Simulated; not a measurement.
# LuS2Rb, PBE: a self-consistent calculation at fixed positions

Program: an electronic-structure code (development build), plane waves with its own PAW datasets. The cell matches entry 4030790 of the Crystallography Open Database, at 0.985 times its volume per atom.

## Input

Lengths are in Å, energies in eV and positions fractional. Keys for the starting density, mixing and convergence are left out.

```yaml
crystal:
  lattice:
    - [1.985564, 3.43909, 0.0]
    - [-1.985564, 3.43909, 0.0]
    - [0.0, -2.292727, 7.574764]
  atoms:
    - { symbol: Lu, position: [0.5, 0.5, 0.5], spin: 0.25 }
    - { symbol: S, position: [0.2303, 0.2303, 0.6909], spin: 0.25 }
    - { symbol: S, position: [0.7697, 0.7697, 0.3091], spin: 0.25 }
    - { symbol: Rb, position: [0.0, 0.0, 0.0], spin: 0.25 }
kpoints:
  mp_grid: { grid: [5, 5, 3], shift: [0.5, 0.5, 0.5] }
magnetization:
  spin_polarized: true
scf:
  occupations: { method: fermi_dirac, width: 0.0634 }
hamiltonian:
  pseudopotentials: { kind: paw }
  xc: pbe
basis:
  ecutwfc: 420
total_charge: 1.0
```

## Result

- Free energy: -19817.8879 eV per cell, -4954.4720 eV per atom (its zero depends on the PAW datasets)
- Energy extrapolated to zero smearing: -19817.8650 eV per cell
- Valence electrons: 45
- k-points at the start of the run: 24
- Spin: collinear, with every site's spin moment under 0.01 μB

Electrons near each atom are the smooth valence density's integral over a sphere (radii in Å: Lu 1.40, S 1.32, Rb 1.40). The spheres may overlap, only waves up to 11 Å⁻¹ are summed, and the values aren't ionic charges.

| Atom | Electrons |
|---|---|
| Lu 1 | 22.74 |
| S 2 | 5.21 |
| S 3 | 5.21 |
| Rb 4 | 7.44 |

Long-wave Fourier components of the smooth valence density, as its integral over the cell times exp(-iG·r), in electrons:

| h k l | d, Å | Re | Im |
|---|---|---|---|
| 0 0 1 | 7.575 | -19.3 | 0.00 |
| 0 0 2 | 3.787 | 19.2 | 0.00 |
| 0 1 0 | 3.400 | -12.6 | 0.00 |
| 1 0 0 | 3.400 | -12.6 | 0.00 |
| 1 1 -1 | 3.400 | -12.6 | 0.00 |
| 0 1 -1 | 3.292 | 16.8 | 0.00 |
| 1 0 -1 | 3.292 | 16.8 | 0.00 |
| 1 1 0 | 3.292 | 16.8 | 0.00 |
| 0 1 1 | 2.942 | 25.5 | 0.00 |
| 1 0 1 | 2.942 | 25.5 | 0.00 |
| 1 1 -2 | 2.942 | 25.5 | 0.00 |
| 1 1 1 | 2.742 | -9.97 | 0.00 |
| 0 1 -2 | 2.742 | -9.98 | 0.00 |
| 1 0 -2 | 2.742 | -9.98 | 0.00 |

This state isn't known to be the ground state.
